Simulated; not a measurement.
# ReF6Rb2, PBE: a self-consistent calculation at fixed positions

Program: an electronic-structure code (development build), plane waves with its own PAW datasets. The cell is strained, with displaced atoms. It was generated, and needn't be a real material.

## Input

Lengths are in Å, energies in eV and positions fractional. Keys for the starting density, mixing and convergence are left out.

```yaml
crystal:
  lattice:
    - [2.865686, 5.193014, 0.0175]
    - [-2.899404, 5.212481, 0.03711]
    - [-0.015438, 0.024822, 4.61713]
  atoms:
    - { symbol: Re, position: [0.966362, 0.017621, 0.004873] }
    - { symbol: F, position: [0.313971, 0.846137, 0.216628] }
    - { symbol: F, position: [0.859643, 0.30859, 0.205434] }
    - { symbol: F, position: [0.849239, 0.822342, 0.21981] }
    - { symbol: F, position: [0.142509, 0.163464, 0.791856] }
    - { symbol: F, position: [0.155712, 0.679592, 0.788788] }
    - { symbol: F, position: [0.68507, 0.15005, 0.761637] }
    - { symbol: Rb, position: [0.310987, 0.359204, 0.315659] }
    - { symbol: Rb, position: [0.675319, 0.672501, 0.710189] }
kpoints:
  mp_grid: { grid: [4, 4, 4], shift: [0.5, 0.5, 0.5] }
magnetization:
  spin_polarized: false
scf:
  occupations: { method: fermi_dirac }
  lower_state_search: "off"
hamiltonian:
  pseudopotentials: { kind: paw }
  xc: pbe
basis:
  ecutwfc: 420
```

## Result

- Free energy: -22256.2998 eV per cell, -2472.9222 eV per atom (its zero depends on the PAW datasets)
- Energy extrapolated to zero smearing: -22256.1071 eV per cell
- Valence electrons: 75
- k-points at the start of the run: 32
- Spin: not polarised

Electrons near each atom are the smooth valence density's integral over a sphere (radii in Å: Re 1.40, F 0.96, Rb 1.40). The spheres may overlap, only waves up to 11 Å⁻¹ are summed, and the values aren't ionic charges.

| Atom | Electrons |
|---|---|
| Re 1 | 14.92 |
| F 2 | 6.73 |
| F 3 | 6.85 |
| F 4 | 6.77 |
| F 5 | 6.76 |
| F 6 | 6.74 |
| F 7 | 6.82 |
| Rb 8 | 7.49 |
| Rb 9 | 7.48 |

Long-wave Fourier components of the smooth valence density, as its integral over the cell times exp(-iG·r), in electrons:

| h k l | d, Å | Re | Im |
|---|---|---|---|
| 1 1 0 | 5.202 | 12.7 | 1.21 |
| 0 1 0 | 5.057 | 12.9 | -0.28 |
| 1 0 0 | 5.029 | 16.4 | 1.86 |
| 0 0 1 | 4.617 | 15.0 | 0.07 |
| 1 1 1 | 3.471 | 10.8 | -1.17 |
| 1 1 -1 | 3.435 | 13.4 | -1.06 |
| 0 1 1 | 3.428 | 13.3 | 0.01 |
| 1 0 -1 | 3.402 | 13.5 | 2.65 |
| 1 0 1 | 3.400 | 12.1 | 0.73 |
| 0 1 -1 | 3.391 | 10.3 | -0.89 |
| 1 2 0 | 2.981 | 5.51 | -2.61 |
| 2 1 0 | 2.963 | 5.20 | 0.50 |
| 1 -1 0 | 2.882 | 4.83 | 4.38 |
| 2 2 0 | 2.601 | -12.3 | 0.78 |

This state isn't known to be the ground state.
